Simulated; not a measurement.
# In2Pb4S8Br2, PBEsol: a self-consistent calculation at fixed positions

Program: an electronic-structure code (development build), plane waves with its own PAW datasets. The cell is a known structure type with other elements put in, at an estimated volume. It was generated, and needn't be a real material.

## Input

Lengths are in Å, energies in eV and positions fractional. Keys for the starting density, mixing and convergence are left out.

```yaml
crystal:
  lattice:
    - [0.0, 3.856267, 0.0]
    - [10.0605, -1.928134, 0.0]
    - [-4.400253, 1.928134, -10.156941]
  atoms:
    - { symbol: In, position: [0.33668, 0.10714, 0.43378] }
    - { symbol: In, position: [0.66332, 0.89286, 0.56622] }
    - { symbol: Pb, position: [0.04659, 0.31008, 0.2169] }
    - { symbol: Pb, position: [0.95341, 0.68992, 0.7831] }
    - { symbol: Pb, position: [0.70494, 0.31292, 0.90304] }
    - { symbol: Pb, position: [0.29506, 0.68708, 0.09696] }
    - { symbol: S, position: [0.2123, 0.0764, 0.6518] }
    - { symbol: S, position: [0.7877, 0.9236, 0.3482] }
    - { symbol: S, position: [0.3195, 0.5075, 0.8685] }
    - { symbol: S, position: [0.6805, 0.4925, 0.1315] }
    - { symbol: S, position: [0.1013, 0.1779, 0.9753] }
    - { symbol: S, position: [0.8987, 0.8221, 0.0247] }
    - { symbol: S, position: [0.4634, 0.139, 0.2122] }
    - { symbol: S, position: [0.5366, 0.861, 0.7878] }
    - { symbol: Br, position: [0.89602, 0.32676, 0.53472] }
    - { symbol: Br, position: [0.10398, 0.67324, 0.46528] }
kpoints:
  mp_grid: { grid: [5, 2, 2], shift: [0.0, 0.0, 0.5] }
magnetization:
  spin_polarized: false
scf:
  occupations: { method: fermi_dirac, width: 0.0734 }
  lower_state_search: "off"
hamiltonian:
  pseudopotentials: { kind: paw }
  xc: pbesol
basis:
  ecutwfc: 420
```

## Result

- Free energy: -70627.1185 eV per cell, -4414.1949 eV per atom (its zero depends on the PAW datasets)
- Energy extrapolated to zero smearing: -70627.0216 eV per cell
- Valence electrons: 144
- k-points at the start of the run: 10
- Spin: not polarised

Electrons near each atom are the smooth valence density's integral over a sphere (radii in Å: In 1.40, Pb 1.40, S 1.32, Br 1.40). The spheres may overlap, only waves up to 11 Å⁻¹ are summed, and the values aren't ionic charges.

| Atom | Electrons |
|---|---|
| In 1 | 11.44 |
| In 2 | 11.44 |
| Pb 3 | 12.06 |
| Pb 4 | 12.06 |
| Pb 5 | 12.02 |
| Pb 6 | 12.02 |
| S 7 | 5.29 |
| S 8 | 5.29 |
| S 9 | 5.27 |
| S 10 | 5.27 |
| S 11 | 5.27 |
| S 12 | 5.27 |
| S 13 | 5.25 |
| S 14 | 5.25 |
| Br 15 | 6.05 |
| Br 16 | 6.05 |

Long-wave Fourier components of the smooth valence density, as its integral over the cell times exp(-iG·r), in electrons:

| h k l | d, Å | Re | Im |
|---|---|---|---|
| 0 0 1 | 10.157 | 6.55 | 0.00 |
| 0 1 0 | 9.231 | 4.22 | 0.00 |
| 0 1 -1 | 8.788 | -11.8 | 0.00 |
| 0 1 1 | 5.782 | -39.8 | 0.00 |
| 0 1 -2 | 5.460 | -3.59 | 0.00 |
| 0 0 2 | 5.079 | 7.81 | 0.00 |
| 0 2 -1 | 5.021 | -11.7 | 0.00 |
| 0 2 0 | 4.616 | -23.9 | 0.00 |
| 0 2 -2 | 4.394 | -1.13 | 0.00 |
| 0 1 2 | 3.850 | 17.4 | 0.00 |
| 1 0 0 | 3.767 | 7.00 | 0.00 |
| 1 -1 1 | 3.767 | 7.00 | 0.00 |
| 0 1 -3 | 3.688 | -15.4 | 0.00 |
| 0 2 1 | 3.686 | -18.5 | 0.00 |

This state isn't known to be the ground state.
